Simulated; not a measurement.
# Pd3Ce, PBE: a self-consistent calculation at fixed positions

Program: an electronic-structure code (development build), plane waves with its own PAW datasets. The cell is a known structure type with other elements put in, at an estimated volume. It was generated, and needn't be a real material.

## Input

Lengths are in Å, energies in eV and positions fractional. Keys for the starting density, mixing and convergence are left out.

```yaml
crystal:
  lattice:
    - [4.08323, 0.0, 0.0]
    - [0.0, 4.08323, 0.0]
    - [0.0, 0.0, 4.08323]
  atoms:
    - { symbol: Pd, position: [0.0, 0.5, 0.5] }
    - { symbol: Pd, position: [0.5, 0.0, 0.5] }
    - { symbol: Pd, position: [0.5, 0.5, 0.0] }
    - { symbol: Ce, position: [0.0, 0.0, 0.0] }
kpoints:
  mp_grid: { grid: [5, 5, 5], shift: [0.5, 0.5, 0.5] }
magnetization:
  spin_polarized: false
scf:
  occupations: { method: fermi_dirac }
  lower_state_search: "off"
hamiltonian:
  pseudopotentials: { kind: paw }
  xc: pbe
basis:
  ecutwfc: 420
```

## Result

- Free energy: -27497.3644 eV per cell, -6874.3411 eV per atom (its zero depends on the PAW datasets)
- Energy extrapolated to zero smearing: -27497.2936 eV per cell
- Valence electrons: 66
- k-points at the start of the run: 10
- Spin: not polarised

Electrons near each atom are the smooth valence density's integral over a sphere (radii in Å: Pd 1.40, Ce 1.40). The spheres may overlap, only waves up to 11 Å⁻¹ are summed, and the values aren't ionic charges.

| Atom | Electrons |
|---|---|
| Pd 1 | 17.40 |
| Pd 2 | 17.40 |
| Pd 3 | 17.40 |
| Ce 4 | 9.57 |

Long-wave Fourier components of the smooth valence density, as its integral over the cell times exp(-iG·r), in electrons:

| h k l | d, Å | Re | Im |
|---|---|---|---|
| 0 0 1 | 4.083 | -7.20 | 0.00 |
| 0 1 0 | 4.083 | -7.20 | 0.00 |
| 1 0 0 | 4.083 | -7.20 | 0.00 |
| 0 1 1 | 2.887 | -7.03 | 0.00 |
| 0 1 -1 | 2.887 | -7.03 | 0.00 |
| 1 0 1 | 2.887 | -7.03 | 0.00 |
| 1 0 -1 | 2.887 | -7.03 | 0.00 |
| 1 1 0 | 2.887 | -7.03 | 0.00 |
| 1 -1 0 | 2.887 | -7.03 | 0.00 |
| 1 1 1 | 2.357 | 30.2 | 0.00 |
| 1 1 -1 | 2.357 | 30.2 | 0.00 |
| 1 -1 1 | 2.357 | 30.2 | 0.00 |
| 1 -1 -1 | 2.357 | 30.2 | 0.00 |
| 0 0 2 | 2.042 | 24.4 | 0.00 |

This state isn't known to be the ground state.
